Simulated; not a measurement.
# Zr2, a composed functional: a self-consistent calculation at fixed positions

Program: an electronic-structure code (development build), plane waves with its own PAW datasets. The cell is a known structure type with other elements put in, at an estimated volume. It was generated, and needn't be a real material.

## Input

Lengths are in Å, energies in eV and positions fractional. Keys for the starting density, mixing and convergence are left out.

```yaml
crystal:
  lattice:
    - [2.951474, 0.0, 0.0]
    - [-1.475737, 2.556054, 0.0]
    - [0.0, 0.0, 4.660222]
  atoms:
    - { symbol: Zr, position: [0.33333, 0.66667, 0.25] }
    - { symbol: Zr, position: [0.66666, 0.33333, 0.75] }
kpoints:
  mp_grid: { grid: [7, 7, 4], shift: [0.0, 0.0, 0.0] }
magnetization:
  spin_polarized: false
scf:
  occupations: { method: fermi_dirac }
  lower_state_search: "off"
hamiltonian:
  pseudopotentials: { kind: paw }
  xc: { exchange: r2scan, correlation: pbe }
basis:
  ecutwfc: 500
```

## Result

- Free energy: -8387.6635 eV per cell, -4193.8318 eV per atom (its zero depends on the PAW datasets)
- Energy extrapolated to zero smearing: -8387.6350 eV per cell
- Valence electrons: 24
- k-points at the start of the run: 24
- Spin: not polarised

Electrons near each atom are the smooth valence density's integral over a sphere (radii in Å: Zr 1.40). The spheres may overlap, only waves up to 11 Å⁻¹ are summed, and the values aren't ionic charges.

| Atom | Electrons |
|---|---|
| Zr 1 | 10.57 |
| Zr 2 | 10.57 |

Long-wave Fourier components of the smooth valence density, as its integral over the cell times exp(-iG·r), in electrons:

| h k l | d, Å | Re | Im |
|---|---|---|---|
| 0 1 0 | 2.556 | -4.83 | 0.00 |
| 1 0 0 | 2.556 | -4.83 | 0.00 |
| 1 -1 0 | 2.556 | -4.83 | 0.00 |
| 0 0 2 | 2.330 | -8.33 | 0.00 |
| 0 1 1 | 2.241 | 6.70 | 0.00 |
| 0 1 -1 | 2.241 | -6.70 | 0.00 |
| 1 0 1 | 2.241 | -6.70 | 0.00 |
| 1 0 -1 | 2.241 | 6.70 | 0.00 |
| 1 -1 1 | 2.241 | 6.70 | 0.00 |
| 1 -1 -1 | 2.241 | -6.70 | 0.00 |
| 0 1 2 | 1.722 | 2.31 | 0.00 |
| 0 1 -2 | 1.722 | 2.31 | 0.00 |
| 1 0 2 | 1.722 | 2.31 | 0.00 |
| 1 0 -2 | 1.722 | 2.31 | 0.00 |

This state isn't known to be the ground state.
